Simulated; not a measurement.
# Hf4Ge8, revPBE: a self-consistent calculation at fixed positions

Program: an electronic-structure code (development build), plane waves with its own PAW datasets. The cell is disordered. It was generated, and needn't be a real material.

## Input

Lengths are in Å, energies in eV and positions fractional. Keys for the starting density, mixing and convergence are left out.

```yaml
crystal:
  lattice:
    - [6.990286, 0.274846, 0.556204]
    - [0.792079, 6.779873, -1.266195]
    - [0.847944, -0.531852, 4.835427]
  atoms:
    - { symbol: Hf, position: [0.069325, 0.622156, 0.319571] }
    - { symbol: Hf, position: [0.972502, 0.352905, 0.720471] }
    - { symbol: Hf, position: [0.566097, 0.418252, 0.206427] }
    - { symbol: Hf, position: [0.413072, 0.010576, 0.158614] }
    - { symbol: Ge, position: [0.800882, 0.976735, 0.890281] }
    - { symbol: Ge, position: [0.285694, 0.540892, 0.741416] }
    - { symbol: Ge, position: [0.86487, 0.021527, 0.419815] }
    - { symbol: Ge, position: [0.551314, 0.258423, 0.654656] }
    - { symbol: Ge, position: [0.282391, 0.085329, 0.730086] }
    - { symbol: Ge, position: [0.676692, 0.663919, 0.782326] }
    - { symbol: Ge, position: [0.111042, 0.879339, 0.966007] }
    - { symbol: Ge, position: [0.642695, 0.794739, 0.393461] }
kpoints:
  mp_grid: { grid: [3, 3, 4], shift: [0.0, 0.0, 0.5] }
magnetization:
  spin_polarized: false
scf:
  occupations: { method: fermi_dirac, width: 0.0146 }
  lower_state_search: "off"
hamiltonian:
  pseudopotentials: { kind: paw }
  xc: revpbe
basis:
  ecutwfc: 420
```

## Result

- Free energy: -97307.7742 eV per cell, -8108.9812 eV per atom (its zero depends on the PAW datasets)
- Energy extrapolated to zero smearing: -97307.7717 eV per cell
- Valence electrons: 216
- k-points at the start of the run: 18
- Spin: not polarised

Electrons near each atom are the smooth valence density's integral over a sphere (radii in Å: Hf 1.40, Ge 1.40). The spheres may overlap, only waves up to 11 Å⁻¹ are summed, and the values aren't ionic charges.

| Atom | Electrons |
|---|---|
| Hf 1 | 23.88 |
| Hf 2 | 24.06 |
| Hf 3 | 24.06 |
| Hf 4 | 24.22 |
| Ge 5 | 13.38 |
| Ge 6 | 13.33 |
| Ge 7 | 13.55 |
| Ge 8 | 13.39 |
| Ge 9 | 13.36 |
| Ge 10 | 13.28 |
| Ge 11 | 13.52 |
| Ge 12 | 13.27 |

Long-wave Fourier components of the smooth valence density, as its integral over the cell times exp(-iG·r), in electrons:

| h k l | d, Å | Re | Im |
|---|---|---|---|
| 1 0 0 | 6.644 | -6.06 | 5.34 |
| 0 1 0 | 6.538 | 1.22 | 0.44 |
| 1 1 0 | 5.263 | -8.38 | 11.6 |
| 0 0 1 | 4.552 | -0.79 | 4.38 |
| 0 1 -1 | 4.436 | -6.55 | 8.98 |
| 1 0 1 | 4.407 | -9.98 | 11.1 |
| 1 -1 0 | 4.226 | -8.57 | -14.8 |
| 1 -1 1 | 3.953 | -26.5 | -9.04 |
| 1 1 -1 | 3.472 | -10.2 | -4.34 |
| 1 1 1 | 3.415 | 29.8 | -14.9 |
| 1 0 -1 | 3.327 | -10.6 | -30.5 |
| 2 0 0 | 3.322 | 23.7 | -14.6 |
| 0 1 1 | 3.288 | 37.6 | -0.65 |
| 0 2 0 | 3.269 | 33.6 | 6.56 |

This state isn't known to be the ground state.
